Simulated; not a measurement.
# Si4Co4Dy2, PBE +U: a self-consistent calculation at fixed positions

Program: an electronic-structure code (development build), plane waves with its own PAW datasets. The cell matches entry 1541024 of the Crystallography Open Database, at 1.030 times its volume per atom.

## Input

Lengths are in Å, energies in eV and positions fractional. Keys for the starting density, mixing and convergence are left out.

```yaml
crystal:
  lattice:
    - [-1.98767557, 1.98767557, 4.92373903]
    - [1.98767557, -1.98767557, 4.92373903]
    - [3.97535114, 3.97535114, -9.84747806]
  atoms:
    - { symbol: Si, position: [0.38, 0.38, 0.0] }
    - { symbol: Si, position: [0.38, 0.38, 0.5] }
    - { symbol: Si, position: [0.62, 0.62, 0.0] }
    - { symbol: Si, position: [0.62, 0.62, 0.5] }
    - { symbol: Co, position: [0.75, 0.25, 0.25] }
    - { symbol: Co, position: [0.75, 0.25, 0.75] }
    - { symbol: Co, position: [0.25, 0.75, 0.25] }
    - { symbol: Co, position: [0.25, 0.75, 0.75] }
    - { symbol: Dy, position: [0.0, 0.0, 0.0] }
    - { symbol: Dy, position: [0.0, 0.0, 0.5] }
kpoints:
  mp_grid: { grid: [5, 5, 3], shift: [0.0, 0.0, 0.0] }
magnetization:
  spin_polarized: true
scf:
  occupations: { method: fermi_dirac }
hamiltonian:
  pseudopotentials: { kind: paw }
  xc: pbe
  hubbard:
    projectors: atomic
    sites:
      - { species: Co, l: d, u_eff: 6.51 }
      - { species: Dy, l: f, u_eff: 3.01 }
basis:
  ecutwfc: 420
```

## Result

- Free energy: -44252.9384 eV per cell, -4425.2938 eV per atom (its zero depends on the PAW datasets)
- Energy extrapolated to zero smearing: -44252.8826 eV per cell
- Valence electrons: 124
- k-points at the start of the run: 38 (the crystal's symmetry wasn't imposed)
- Spin: collinear
- Total spin moment of the cell: about 9.9 μB

Electrons near each atom are the smooth valence density's integral over a sphere (radii in Å: Si 1.40, Co 1.39, Dy 1.40). The spheres may overlap, only waves up to 11 Å⁻¹ are summed, and the values aren't ionic charges. The spin moments are the program's own, from other spheres that don't overlap.

| Atom | Electrons | Spin moment, μB |
|---|---|---|
| Si 1 | 3.73 | -0.01 |
| Si 2 | 3.73 | -0.01 |
| Si 3 | 3.73 | -0.01 |
| Si 4 | 3.73 | -0.01 |
| Co 5 | 16.77 | -1.81 |
| Co 6 | 16.77 | -1.81 |
| Co 7 | 16.77 | 1.80 |
| Co 8 | 16.77 | 1.80 |
| Dy 9 | 17.79 | 4.97 |
| Dy 10 | 17.79 | 4.97 |

Long-wave Fourier components of the smooth valence density, as its integral over the cell times exp(-iG·r), in electrons:

| h k l | d, Å | Re | Im |
|---|---|---|---|
| 1 1 -2 | 4.924 | -26.8 | 0.00 |
| 0 1 0 | 3.686 | 23.5 | 0.00 |
| 0 1 -2 | 3.686 | 23.5 | 0.00 |
| 1 0 0 | 3.686 | 23.5 | 0.00 |
| 1 0 -2 | 3.686 | 23.5 | 0.00 |
| 0 0 2 | 2.811 | -21.4 | 0.00 |
| 1 -1 0 | 2.811 | -21.3 | 0.00 |
| 1 2 -4 | 2.531 | 23.2 | 0.00 |
| 1 2 -2 | 2.531 | 23.2 | 0.00 |
| 2 1 -4 | 2.531 | 23.2 | 0.00 |
| 2 1 -2 | 2.531 | 23.2 | 0.00 |
| 2 2 -4 | 2.462 | 63.9 | 0.00 |
| 0 2 -2 | 2.441 | 65.7 | 0.00 |
| 1 1 0 | 2.441 | 65.7 | 0.00 |

This state isn't known to be the ground state. An open f shell has many self-consistent states, and a run often ends in a higher one.
